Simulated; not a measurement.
# Cu2O4Cr2, PBE +U: a self-consistent calculation at fixed positions

Program: an electronic-structure code (development build), plane waves with its own PAW datasets. The cell matches entry 8104066 of the Crystallography Open Database, at 1.034 times its volume per atom.

## Input

Lengths are in Å, energies in eV and positions fractional. Keys for the starting density, mixing and convergence are left out.

```yaml
crystal:
  lattice:
    - [0.0, 1.73582192, 11.52698191]
    - [-1.50326, -0.86790085, 11.52698191]
    - [1.50326, -0.86790085, 11.52698191]
  atoms:
    - { symbol: Cu, position: [0.0, 0.0, 0.0], spin: 1.0 }
    - { symbol: Cu, position: [0.5, 0.5, 0.5], spin: 1.0 }
    - { symbol: O, position: [0.05396, 0.05396, 0.05396] }
    - { symbol: O, position: [0.55396, 0.55396, 0.55396] }
    - { symbol: O, position: [0.44604, 0.44604, 0.44604] }
    - { symbol: O, position: [0.94604, 0.94604, 0.94604] }
    - { symbol: Cr, position: [0.25, 0.25, 0.25], spin: 3.0 }
    - { symbol: Cr, position: [0.75, 0.75, 0.75], spin: 3.0 }
kpoints:
  mp_grid: { grid: [7, 7, 7], shift: [0.0, 0.0, 0.0] }
magnetization:
  spin_polarized: true
scf:
  occupations: { method: gaussian, width: 0.1568 }
hamiltonian:
  pseudopotentials: { kind: paw }
  xc: pbe
  hubbard:
    projectors: atomic
    sites:
      - { species: Cr, l: d, u_eff: 5.13 }
      - { species: Cu, l: d, u_eff: 2.87 }
basis:
  ecutwfc: 420
```

## Result

- Free energy: -22269.0785 eV per cell, -2783.6348 eV per atom (its zero depends on the PAW datasets)
- Energy extrapolated to zero smearing: -22269.0785 eV per cell
- Valence electrons: 90
- k-points at the start of the run: 44
- Spin: collinear
- Total spin moment of the cell: about 6.0 μB

Electrons near each atom are the smooth valence density's integral over a sphere (radii in Å: Cu 1.40, O 0.95, Cr 1.40). The spheres may overlap, only waves up to 11 Å⁻¹ are summed, and the values aren't ionic charges. The spin moments are the program's own, from other spheres that don't overlap.

| Atom | Electrons | Spin moment, μB |
|---|---|---|
| Cu 1 | 18.84 | -0.02 |
| Cu 2 | 18.84 | -0.02 |
| O 3 | 5.75 | -0.09 |
| O 4 | 5.75 | -0.09 |
| O 5 | 5.75 | -0.09 |
| O 6 | 5.75 | -0.09 |
| Cr 7 | 13.93 | 2.58 |
| Cr 8 | 13.93 | 2.58 |

Long-wave Fourier components of the smooth valence density, as its integral over the cell times exp(-iG·r), in electrons:

| h k l | d, Å | Re | Im |
|---|---|---|---|
| 2 2 2 | 5.763 | 0.57 | 0.00 |
| 4 4 4 | 2.882 | 36.3 | 0.00 |
| 1 0 1 | 2.575 | 22.7 | 0.00 |
| 1 1 0 | 2.575 | 22.7 | 0.00 |
| 0 1 1 | 2.575 | 22.7 | 0.00 |
| 1 1 2 | 2.493 | 46.0 | 0.00 |
| 1 2 1 | 2.493 | 46.0 | 0.00 |
| 2 1 1 | 2.493 | 46.0 | 0.00 |
| 3 2 3 | 2.230 | 26.9 | 0.00 |
| 3 3 2 | 2.230 | 26.9 | 0.00 |
| 2 3 3 | 2.230 | 26.9 | 0.00 |
| 3 3 4 | 2.080 | -2.63 | 0.00 |
| 3 4 3 | 2.080 | -2.63 | 0.00 |
| 4 3 3 | 2.080 | -2.63 | 0.00 |

This state isn't known to be the ground state.
